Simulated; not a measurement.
# Mn2, PBE: a self-consistent calculation at fixed positions

Program: an electronic-structure code (development build), plane waves with its own PAW datasets. The cell is a known structure type with other elements put in, at an estimated volume. It was generated, and needn't be a real material.

## Input

Lengths are in Å, energies in eV and positions fractional. Keys for the starting density, mixing and convergence are left out.

```yaml
crystal:
  lattice:
    - [2.70327126, -0.01364007, 0.09023032]
    - [-1.36549219, 2.21662062, -0.01302992]
    - [-0.05872636, 0.04508652, 4.53780214]
  atoms:
    - { symbol: Mn, position: [0.309841778, 0.677109885, 0.248388732], spin: 4.36, spin_axis: [0.76347, 0.58304, 0.27781] }
    - { symbol: Mn, position: [0.639984899, 0.323078051, 0.771442], spin: 4.36, spin_axis: [-0.57872, 0.26735, -0.77046] }
kpoints:
  mp_grid: { grid: [8, 8, 4], shift: [0.0, 0.5, 0.0] }
magnetization:
  noncollinear: true
  spin_orbit: false
scf:
  occupations: { method: gaussian, width: 0.1387 }
hamiltonian:
  pseudopotentials: { kind: paw }
  xc: pbe
basis:
  ecutwfc: 420
```

## Result

The moments were held by a constraint that the input above leaves out: spin_locking {"lock_directions": true}.

- Free energy: -7796.8624 eV per cell, -3898.4312 eV per atom (its zero depends on the PAW datasets)
- Energy extrapolated to zero smearing: -7796.8444 eV per cell
- Valence electrons: 30
- k-points at the start of the run: 128
- Spin: spinor wavefunctions
- Total spin moment of the cell: about (0.4, 1.9, -1.1) μB

Electrons near each atom are the smooth valence density's integral over a sphere (radii in Å: Mn 1.40). The spheres may overlap, only waves up to 11 Å⁻¹ are summed, and the values aren't ionic charges. The spin moments are the program's own, under a smooth weight round each atom that overlaps its neighbours', so an atom can show some of a neighbour's spin and they needn't add up to the total.

| Atom | Electrons | Spin moment (x, y, z), μB |
|---|---|---|
| Mn 1 | 14.56 | 1.57, 1.21, 0.56 |
| Mn 2 | 14.56 | -1.18, 0.56, -1.59 |

Long-wave Fourier components of the smooth valence density, as its integral over the cell times exp(-iG·r), in electrons:

| h k l | d, Å | Re | Im |
|---|---|---|---|
| 0 0 1 | 4.536 | 1.83 | -0.11 |
| 1 -1 0 | 2.318 | -9.25 | -1.48 |
| 1 0 0 | 2.295 | -8.53 | -1.35 |
| 0 0 2 | 2.268 | -16.5 | 2.07 |
| 0 1 0 | 2.209 | -7.24 | 0.00 |
| 1 0 1 | 2.073 | -13.8 | -1.32 |
| 1 -1 1 | 2.068 | 12.2 | 1.17 |
| 1 -1 -1 | 2.060 | -13.1 | -2.94 |
| 1 0 -1 | 2.023 | 12.1 | 2.69 |
| 0 1 1 | 2.006 | 12.8 | -0.81 |
| 0 1 -1 | 1.967 | -13.5 | -0.83 |
| 1 0 2 | 1.638 | 4.49 | 0.15 |
| 1 -1 2 | 1.625 | 7.75 | 0.26 |
| 1 -1 -2 | 1.617 | 4.71 | 1.37 |
